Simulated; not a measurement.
# Re2F11Rb4, BLYP: a self-consistent calculation at fixed positions

Program: an electronic-structure code (development build), plane waves with its own PAW datasets. The cell is a crystal's, with a point defect. It was generated, and needn't be a real material.

## Input

Lengths are in Å, energies in eV and positions fractional. Keys for the starting density, mixing and convergence are left out.

```yaml
crystal:
  lattice:
    - [3.054376, 5.372023, -0.019892]
    - [-3.024983, 5.355053, -0.035949]
    - [0.025281, -0.050762, 9.586688]
  atoms:
    - { symbol: Re, position: [0.994293, 0.009782, 0.989373] }
    - { symbol: Re, position: [0.028196, 0.989982, 0.504644] }
    - { symbol: F, position: [0.326966, 0.846048, 0.112504] }
    - { symbol: F, position: [0.338869, 0.847497, 0.604393] }
    - { symbol: F, position: [0.844712, 0.34309, 0.112573] }
    - { symbol: F, position: [0.858696, 0.829905, 0.100024] }
    - { symbol: F, position: [0.859602, 0.849276, 0.62533] }
    - { symbol: F, position: [0.154731, 0.158169, 0.384751] }
    - { symbol: F, position: [0.16709, 0.140143, 0.872958] }
    - { symbol: F, position: [0.158318, 0.6892, 0.39951] }
    - { symbol: F, position: [0.173509, 0.673583, 0.895481] }
    - { symbol: F, position: [0.701836, 0.168461, 0.383291] }
    - { symbol: F, position: [0.662945, 0.163906, 0.89368] }
    - { symbol: Rb, position: [0.365126, 0.336021, 0.142781] }
    - { symbol: Rb, position: [0.341075, 0.33184, 0.654517] }
    - { symbol: Rb, position: [0.681354, 0.645924, 0.347026] }
    - { symbol: Rb, position: [0.675517, 0.654024, 0.858985] }
kpoints:
  mp_grid: { grid: [4, 4, 2], shift: [0.0, 0.5, 0.5] }
magnetization:
  spin_polarized: false
scf:
  occupations: { method: fermi_dirac }
  lower_state_search: "off"
hamiltonian:
  pseudopotentials: { kind: paw }
  xc: blyp
total_charge: -1
basis:
  ecutwfc: 420
```

## Result

- Free energy: -43824.0812 eV per cell, -2577.8871 eV per atom (its zero depends on the PAW datasets)
- Energy extrapolated to zero smearing: -43823.6854 eV per cell
- Valence electrons: 144
- k-points at the start of the run: 16
- Spin: not polarised

Electrons near each atom are the smooth valence density's integral over a sphere (radii in Å: Re 1.40, F 0.96, Rb 1.40). The spheres may overlap, only waves up to 11 Å⁻¹ are summed, and the values aren't ionic charges.

| Atom | Electrons |
|---|---|
| Re 1 | 13.86 |
| Re 2 | 14.10 |
| F 3 | 6.69 |
| F 4 | 6.76 |
| F 5 | 6.70 |
| F 6 | 6.72 |
| F 7 | 6.71 |
| F 8 | 6.73 |
| F 9 | 6.73 |
| F 10 | 6.77 |
| F 11 | 6.74 |
| F 12 | 6.70 |
| F 13 | 6.74 |
| Rb 14 | 7.46 |
| Rb 15 | 7.46 |
| Rb 16 | 7.46 |
| Rb 17 | 7.46 |

Long-wave Fourier components of the smooth valence density, as its integral over the cell times exp(-iG·r), in electrons:

| h k l | d, Å | Re | Im |
|---|---|---|---|
| 0 0 1 | 9.586 | 6.56 | -2.50 |
| 1 1 0 | 5.363 | 26.6 | 2.52 |
| 1 0 0 | 5.302 | 23.5 | -6.53 |
| 0 1 0 | 5.276 | 29.0 | 5.60 |
| 0 0 2 | 4.793 | 27.4 | 7.19 |
| 1 1 -1 | 4.702 | 6.04 | 1.19 |
| 1 1 1 | 4.660 | -4.31 | -3.86 |
| 0 1 -1 | 4.642 | 0.19 | -9.03 |
| 1 0 -1 | 4.640 | -4.42 | 8.43 |
| 1 0 1 | 4.638 | 5.59 | 5.24 |
| 0 1 1 | 4.603 | -6.88 | 0.26 |
| 1 1 -2 | 3.593 | 20.0 | -4.27 |
| 0 1 -2 | 3.565 | 15.8 | 5.64 |
| 1 0 -2 | 3.556 | 26.3 | -7.52 |

This state isn't known to be the ground state.
